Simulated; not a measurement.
# O8Bi4Li4, a composed functional: a self-consistent calculation at fixed positions

Program: an electronic-structure code (development build), plane waves with its own PAW datasets. The cell is disordered. It was generated, and needn't be a real material.

## Input

Lengths are in Å, energies in eV and positions fractional. Keys for the starting density, mixing and convergence are left out.

```yaml
crystal:
  lattice:
    - [6.494997, 0.06269, 0.939388]
    - [0.002722, 6.013761, -1.532921]
    - [-0.408409, -0.611846, 6.602108]
  atoms:
    - { symbol: O, position: [0.621759, 0.106519, 0.669835] }
    - { symbol: O, position: [0.477203, 0.68679, 0.296197] }
    - { symbol: O, position: [0.134112, 0.630154, 0.211562] }
    - { symbol: O, position: [0.674463, 0.462752, 0.859128] }
    - { symbol: O, position: [0.921203, 0.26516, 0.662891] }
    - { symbol: O, position: [0.374695, 0.620053, 0.018218] }
    - { symbol: O, position: [0.799755, 0.537758, 0.61264] }
    - { symbol: O, position: [0.416195, 0.322735, 0.046776] }
    - { symbol: Bi, position: [0.214674, 0.996173, 0.494058] }
    - { symbol: Bi, position: [0.046624, 0.700689, 0.889554] }
    - { symbol: Bi, position: [0.563634, 0.276496, 0.370003] }
    - { symbol: Bi, position: [0.926508, 0.265497, 0.039889] }
    - { symbol: Li, position: [0.130966, 0.424801, 0.441547] }
    - { symbol: Li, position: [0.437044, 0.711605, 0.658757] }
    - { symbol: Li, position: [0.813305, 0.82416, 0.358495] }
    - { symbol: Li, position: [0.641944, 0.881146, 0.009697] }
kpoints:
  mp_grid: { grid: [3, 3, 3], shift: [0.5, 0.5, 0.0] }
magnetization:
  spin_polarized: false
scf:
  occupations: { method: fermi_dirac, width: 0.0342 }
  lower_state_search: "off"
hamiltonian:
  pseudopotentials: { kind: paw }
  xc: { exchange: { rpbe: 0.83, slater: 0.17 }, correlation: lda }
basis:
  ecutwfc: 420
```

## Result

- Free energy: -55145.2826 eV per cell, -3446.5802 eV per atom (its zero depends on the PAW datasets)
- Energy extrapolated to zero smearing: -55145.2583 eV per cell
- Valence electrons: 120
- k-points at the start of the run: 14
- Spin: not polarised

Electrons near each atom are the smooth valence density's integral over a sphere (radii in Å: O 0.95, Bi 1.40, Li 1.40). The spheres may overlap, only waves up to 11 Å⁻¹ are summed, and the values aren't ionic charges.

| Atom | Electrons |
|---|---|
| O 1 | 5.35 |
| O 2 | 5.41 |
| O 3 | 5.49 |
| O 4 | 5.28 |
| O 5 | 5.43 |
| O 6 | 5.32 |
| O 7 | 5.45 |
| O 8 | 5.32 |
| Bi 9 | 12.72 |
| Bi 10 | 12.73 |
| Bi 11 | 12.74 |
| Bi 12 | 12.66 |
| Li 13 | 2.66 |
| Li 14 | 2.58 |
| Li 15 | 2.48 |
| Li 16 | 2.56 |

Long-wave Fourier components of the smooth valence density, as the integral over the cell of the density times exp(-iG·r), in electrons:

| h k l | d, Å | Re | Im |
|---|---|---|---|
| 1 0 0 | 6.542 | 2.60 | 1.17 |
| 0 0 1 | 6.241 | 2.10 | -0.92 |
| 0 1 0 | 5.848 | -14.0 | -8.24 |
| 0 1 -1 | 5.226 | -15.1 | 5.08 |
| 1 0 1 | 4.699 | 0.71 | 13.6 |
| 1 1 0 | 4.363 | 17.4 | -1.45 |
| 1 -1 0 | 4.357 | -17.3 | -12.0 |
| 1 0 -1 | 4.353 | 20.5 | -10.2 |
| 1 -1 1 | 4.214 | 4.01 | 10.9 |
| 1 1 -1 | 3.964 | -2.90 | 14.1 |
| 0 1 1 | 3.696 | -17.0 | 6.06 |
| 1 1 1 | 3.283 | 11.4 | 6.58 |
| 2 0 0 | 3.271 | 12.6 | -5.33 |
| 0 1 -2 | 3.239 | 15.0 | -5.24 |

This state isn't known to be the ground state.
